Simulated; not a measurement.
# Sc2Fe4, PBE: a self-consistent calculation at fixed positions

Program: an electronic-structure code (development build), plane waves with its own PAW datasets. The cell is disordered. It was generated, and needn't be a real material.

## Input

Lengths are in Å, energies in eV and positions fractional. Keys for the starting density, mixing and convergence are left out.

```yaml
crystal:
  lattice:
    - [4.269536, 0.494476, -0.799651]
    - [0.477854, 4.470374, 0.544908]
    - [0.18182, 0.439654, 4.972098]
  atoms:
    - { symbol: Sc, position: [0.502801, 0.342966, 0.525127] }
    - { symbol: Sc, position: [0.892907, 0.762218, 0.559695] }
    - { symbol: Fe, position: [0.523013, 0.641301, 0.912327] }
    - { symbol: Fe, position: [0.286844, 0.964997, 0.26758] }
    - { symbol: Fe, position: [0.710879, 0.075261, 0.045886] }
    - { symbol: Fe, position: [0.061142, 0.590039, 0.095692] }
kpoints:
  mp_grid: { grid: [4, 4, 4], shift: [0.0, 0.5, 0.5] }
magnetization:
  spin_polarized: false
scf:
  occupations: { method: fermi_dirac }
  lower_state_search: "off"
hamiltonian:
  pseudopotentials: { kind: paw }
  xc: pbe
basis:
  ecutwfc: 420
```

## Result

- Free energy: -22190.5956 eV per cell, -3698.4326 eV per atom (its zero depends on the PAW datasets)
- Energy extrapolated to zero smearing: -22190.3916 eV per cell
- Valence electrons: 86
- k-points at the start of the run: 32
- Spin: not polarised

Electrons near each atom are the smooth valence density's integral over a sphere (radii in Å: Sc 1.40, Fe 1.40). The spheres may overlap, only waves up to 11 Å⁻¹ are summed, and the values aren't ionic charges.

| Atom | Electrons |
|---|---|
| Sc 1 | 9.85 |
| Sc 2 | 9.88 |
| Fe 3 | 15.89 |
| Fe 4 | 15.85 |
| Fe 5 | 15.89 |
| Fe 6 | 15.96 |

Long-wave Fourier components of the smooth valence density, as the integral over the cell of the density times exp(-iG·r), in electrons:

| h k l | d, Å | Re | Im |
|---|---|---|---|
| 0 0 1 | 4.799 | 18.6 | -13.9 |
| 0 1 0 | 4.310 | 1.43 | 15.8 |
| 1 0 0 | 4.216 | -8.97 | 1.98 |
| 0 1 1 | 3.684 | -4.65 | -6.78 |
| 1 0 -1 | 3.504 | 12.2 | 14.7 |
| 1 1 0 | 3.432 | 1.81 | 10.8 |
| 1 0 1 | 2.912 | -14.0 | -1.64 |
| 0 1 -1 | 2.877 | -1.02 | 18.8 |
| 1 1 1 | 2.851 | 1.32 | 6.68 |
| 1 1 -1 | 2.735 | 1.99 | -3.78 |
| 1 -1 0 | 2.719 | -7.28 | -5.39 |
| 1 -1 -1 | 2.703 | -5.10 | 3.29 |
| 0 0 2 | 2.400 | 15.0 | -8.45 |
| 0 1 2 | 2.354 | -12.5 | -0.63 |

This state isn't known to be the ground state. Spin polarisation was switched off, and a magnetic state may lie much lower.
